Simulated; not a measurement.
# B6Cr2Er, PBE: a self-consistent calculation at fixed positions

Program: an electronic-structure code (development build), plane waves with its own PAW datasets. The cell is a known structure type with other elements put in, then strained and with its atoms displaced. It was generated, and needn't be a real material.

## Input

Lengths are in Å, energies in eV and positions fractional. Keys for the starting density, mixing and convergence are left out.

```yaml
crystal:
  lattice:
    - [-1.60265, 3.266504, 4.095921]
    - [3.083836, -0.042854, -0.012092]
    - [1.51321, 3.152155, -4.039581]
  atoms:
    - { symbol: B, position: [0.543287, 0.336543, 0.973552] }
    - { symbol: B, position: [0.067954, 0.346498, 0.457381] }
    - { symbol: B, position: [0.497669, 0.660266, 0.050412] }
    - { symbol: B, position: [0.948857, 0.714233, 0.545968] }
    - { symbol: Cr, position: [0.365694, 0.871982, 0.665788] }
    - { symbol: Cr, position: [0.648522, 0.063881, 0.388156] }
    - { symbol: Er, position: [0.981967, 0.037144, 0.966091] }
    - { symbol: B, position: [0.644813, 0.477726, 0.64512] }
    - { symbol: B, position: [0.332829, 0.512574, 0.327346] }
kpoints:
  mp_grid: { grid: [4, 6, 4], shift: [0.5, 0.5, 0.5] }
magnetization:
  spin_polarized: false
scf:
  occupations: { method: fermi_dirac }
  lower_state_search: "off"
hamiltonian:
  pseudopotentials: { kind: paw }
  xc: pbe
basis:
  ecutwfc: 420
```

## Result

- Free energy: -19777.6520 eV per cell, -2197.5169 eV per atom (its zero depends on the PAW datasets)
- Energy extrapolated to zero smearing: -19777.3960 eV per cell
- Valence electrons: 68
- k-points at the start of the run: 48
- Spin: not polarised

Electrons near each atom are the smooth valence density's integral over a sphere (radii in Å: B 1.15, Cr 1.40, Er 1.40). The spheres may overlap, only waves up to 11 Å⁻¹ are summed, and the values aren't ionic charges.

| Atom | Electrons |
|---|---|
| B 1 | 3.75 |
| B 2 | 3.42 |
| B 3 | 3.84 |
| B 4 | 3.43 |
| Cr 5 | 14.53 |
| Cr 6 | 14.65 |
| Er 7 | 20.25 |
| B 8 | 3.52 |
| B 9 | 3.27 |

Long-wave Fourier components of the smooth valence density, as its integral over the cell times exp(-iG·r), in electrons:

| h k l | d, Å | Re | Im |
|---|---|---|---|
| 1 0 0 | 5.078 | 0.55 | 2.99 |
| 0 0 1 | 4.993 | 0.54 | 6.04 |
| 1 0 -1 | 4.061 | 10.0 | -1.98 |
| 1 0 1 | 3.208 | 26.2 | 1.33 |
| 1 -1 -1 | 2.889 | 18.6 | 1.31 |
| 0 1 0 | 2.875 | 23.3 | -0.08 |
| 1 -1 0 | 2.809 | -1.58 | 8.90 |
| 0 1 1 | 2.749 | -2.45 | -0.68 |
| 2 0 0 | 2.539 | 12.0 | 2.35 |
| 2 0 -1 | 2.510 | 26.7 | 1.08 |
| 0 0 2 | 2.496 | 11.7 | 5.72 |
| 1 0 -2 | 2.479 | 23.8 | 0.24 |
| 2 -1 -1 | 2.326 | 18.2 | 2.00 |
| 0 1 -1 | 2.295 | 9.68 | -5.98 |

This state isn't known to be the ground state.
